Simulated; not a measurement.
# Fe2K2S4, r2SCAN +U: a self-consistent calculation at fixed positions

Program: an electronic-structure code (development build), plane waves with its own PAW datasets. The cell matches entry 1008695 of the Crystallography Open Database, at 0.986 times its volume per atom.

## Input

Lengths are in Å, energies in eV and positions fractional. Keys for the starting density, mixing and convergence are left out.

```yaml
crystal:
  lattice:
    - [3.5237487, 5.63690327, 0.0]
    - [3.5237487, -5.63690327, 0.0]
    - [2.11810036, 0.0, -4.94189584]
  atoms:
    - { symbol: Fe, position: [0.002, 0.998, 0.75] }
    - { symbol: Fe, position: [0.998, 0.002, 0.25] }
    - { symbol: K, position: [0.359, 0.641, 0.75] }
    - { symbol: K, position: [0.641, 0.359, 0.25] }
    - { symbol: S, position: [0.295, 0.077, 0.877] }
    - { symbol: S, position: [0.923, 0.705, 0.623] }
    - { symbol: S, position: [0.705, 0.923, 0.123] }
    - { symbol: S, position: [0.077, 0.295, 0.377] }
kpoints:
  mp_grid: { grid: [3, 3, 4], shift: [0.0, 0.0, 0.5] }
magnetization:
  spin_polarized: true
scf:
  occupations: { method: fermi_dirac }
hamiltonian:
  pseudopotentials: { kind: paw }
  xc: r2scan
  hubbard:
    projectors: all-electron-ortho-atomic
    sites: [{ species: Fe, l: d, u: 6.13, j: 0.8 }]
basis:
  ecutwfc: 500
```

## Result

- Free energy: -15682.2500 eV per cell, -1960.2813 eV per atom (its zero depends on the PAW datasets)
- Energy extrapolated to zero smearing: -15682.2500 eV per cell
- Valence electrons: 74
- k-points at the start of the run: 18 (the crystal's symmetry wasn't imposed)
- Spin: collinear
- Total spin moment of the cell: about 0.0 μB

Electrons near each atom are the smooth valence density's integral over a sphere (radii in Å: Fe 1.40, K 1.40, S 1.32). The spheres may overlap, only waves up to 11 Å⁻¹ are summed, and the values aren't ionic charges. The spin moments are the program's own, from other spheres that don't overlap.

| Atom | Electrons | Spin moment, μB |
|---|---|---|
| Fe 1 | 16.04 | 3.48 |
| Fe 2 | 16.04 | -3.48 |
| K 3 | 7.82 | 0.00 |
| K 4 | 7.82 | 0.00 |
| S 5 | 5.55 | 0.04 |
| S 6 | 5.55 | 0.04 |
| S 7 | 5.55 | -0.04 |
| S 8 | 5.55 | -0.04 |

Long-wave Fourier components of the smooth valence density, as its integral over the cell times exp(-iG·r), in electrons:

| h k l | d, Å | Re | Im |
|---|---|---|---|
| 1 -1 0 | 5.637 | 29.3 | 0.00 |
| 0 1 0 | 5.617 | 25.0 | 0.00 |
| 1 0 0 | 5.617 | 25.0 | 0.00 |
| 0 1 1 | 4.563 | -6.40 | 0.00 |
| 1 0 1 | 4.563 | 6.40 | 0.00 |
| 1 -1 1 | 3.716 | -1.08 | 0.00 |
| 1 -1 -1 | 3.716 | 1.08 | 0.00 |
| 1 -2 0 | 3.251 | 30.7 | 0.00 |
| 2 -1 0 | 3.251 | 30.7 | 0.00 |
| 1 1 0 | 3.239 | 26.0 | 0.00 |
| 0 1 -1 | 3.207 | 15.6 | 0.00 |
| 1 0 -1 | 3.207 | -15.6 | 0.00 |
| 1 -2 -1 | 3.002 | -1.98 | 0.00 |
| 2 -1 1 | 3.002 | 1.98 | 0.00 |

This state isn't known to be the ground state.
